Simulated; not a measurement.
# CoSb6C6H3, a composed functional: a self-consistent calculation at fixed positions

Program: an electronic-structure code (development build), plane waves with its own PAW datasets. The cell is a known structure type with other elements put in, at an estimated volume. It was generated, and needn't be a real material.

## Input

Lengths are in Å, energies in eV and positions fractional. Keys for the starting density, mixing and convergence are left out.

```yaml
crystal:
  lattice:
    - [8.11383, 0.0, 0.0]
    - [-4.056915, 7.026784, 0.0]
    - [0.0, 0.0, 7.236762]
  atoms:
    - { symbol: Co, position: [0.0, 0.0, 0.0] }
    - { symbol: Sb, position: [0.37647, 0.0, 0.32137] }
    - { symbol: Sb, position: [0.0, 0.37647, 0.32137] }
    - { symbol: Sb, position: [0.62353, 0.62353, 0.32137] }
    - { symbol: Sb, position: [0.0, 0.62353, 0.67863] }
    - { symbol: Sb, position: [0.62353, 0.0, 0.67863] }
    - { symbol: Sb, position: [0.37647, 0.37647, 0.67863] }
    - { symbol: C, position: [0.23758, 0.0, 0.19419] }
    - { symbol: C, position: [0.0, 0.23758, 0.19419] }
    - { symbol: C, position: [0.76242, 0.76242, 0.19419] }
    - { symbol: C, position: [0.0, 0.76242, 0.80581] }
    - { symbol: C, position: [0.76242, 0.0, 0.80581] }
    - { symbol: C, position: [0.23758, 0.23758, 0.80581] }
    - { symbol: H, position: [0.5, 0.0, 0.5] }
    - { symbol: H, position: [0.0, 0.5, 0.5] }
    - { symbol: H, position: [0.5, 0.5, 0.5] }
kpoints:
  mp_grid: { grid: [3, 3, 3], shift: [0.0, 0.0, 0.0] }
magnetization:
  spin_polarized: false
scf:
  occupations: { method: gaussian, width: 0.0715 }
  lower_state_search: "off"
hamiltonian:
  pseudopotentials: { kind: paw }
  xc: { exchange: { rpw86: 0.55, b88: 0.45 }, correlation: pbe }
basis:
  ecutwfc: 420
```

## Result

- Free energy: -45765.9596 eV per cell, -2860.3725 eV per atom (its zero depends on the PAW datasets)
- Energy extrapolated to zero smearing: -45765.9596 eV per cell
- Valence electrons: 134
- k-points at the start of the run: 7
- Spin: not polarised

Electrons near each atom are the smooth valence density's integral over a sphere (radii in Å: Co 1.39, Sb 1.40, C 1.06, H 0.66). The spheres may overlap, only waves up to 11 Å⁻¹ are summed, and the values aren't ionic charges.

| Atom | Electrons |
|---|---|
| Co 1 | 16.02 |
| Sb 2 | 14.49 |
| Sb 3 | 14.49 |
| Sb 4 | 14.49 |
| Sb 5 | 14.49 |
| Sb 6 | 14.49 |
| Sb 7 | 14.49 |
| C 8 | 4.57 |
| C 9 | 4.57 |
| C 10 | 4.57 |
| C 11 | 4.57 |
| C 12 | 4.57 |
| C 13 | 4.57 |
| H 14 | 0.81 |
| H 15 | 0.81 |
| H 16 | 0.81 |

Long-wave Fourier components of the smooth valence density, as its integral over the cell times exp(-iG·r), in electrons:

| h k l | d, Å | Re | Im |
|---|---|---|---|
| 0 0 1 | 7.237 | -13.5 | 0.00 |
| 0 1 0 | 7.027 | 12.5 | 0.00 |
| 1 0 0 | 7.027 | 12.5 | 0.00 |
| 1 -1 0 | 7.027 | 12.5 | 0.00 |
| 0 1 1 | 5.041 | 23.0 | 0.00 |
| 0 1 -1 | 5.041 | 23.0 | 0.00 |
| 1 0 1 | 5.041 | 23.0 | 0.00 |
| 1 0 -1 | 5.041 | 23.0 | 0.00 |
| 1 -1 1 | 5.041 | 23.0 | 0.00 |
| 1 -1 -1 | 5.041 | 23.0 | 0.00 |
| 2 -1 0 | 4.057 | -22.5 | 0.00 |
| 1 1 0 | 4.057 | -22.5 | 0.00 |
| 1 -2 0 | 4.057 | -22.5 | 0.00 |
| 0 0 2 | 3.618 | -35.4 | 0.00 |

This state isn't known to be the ground state.
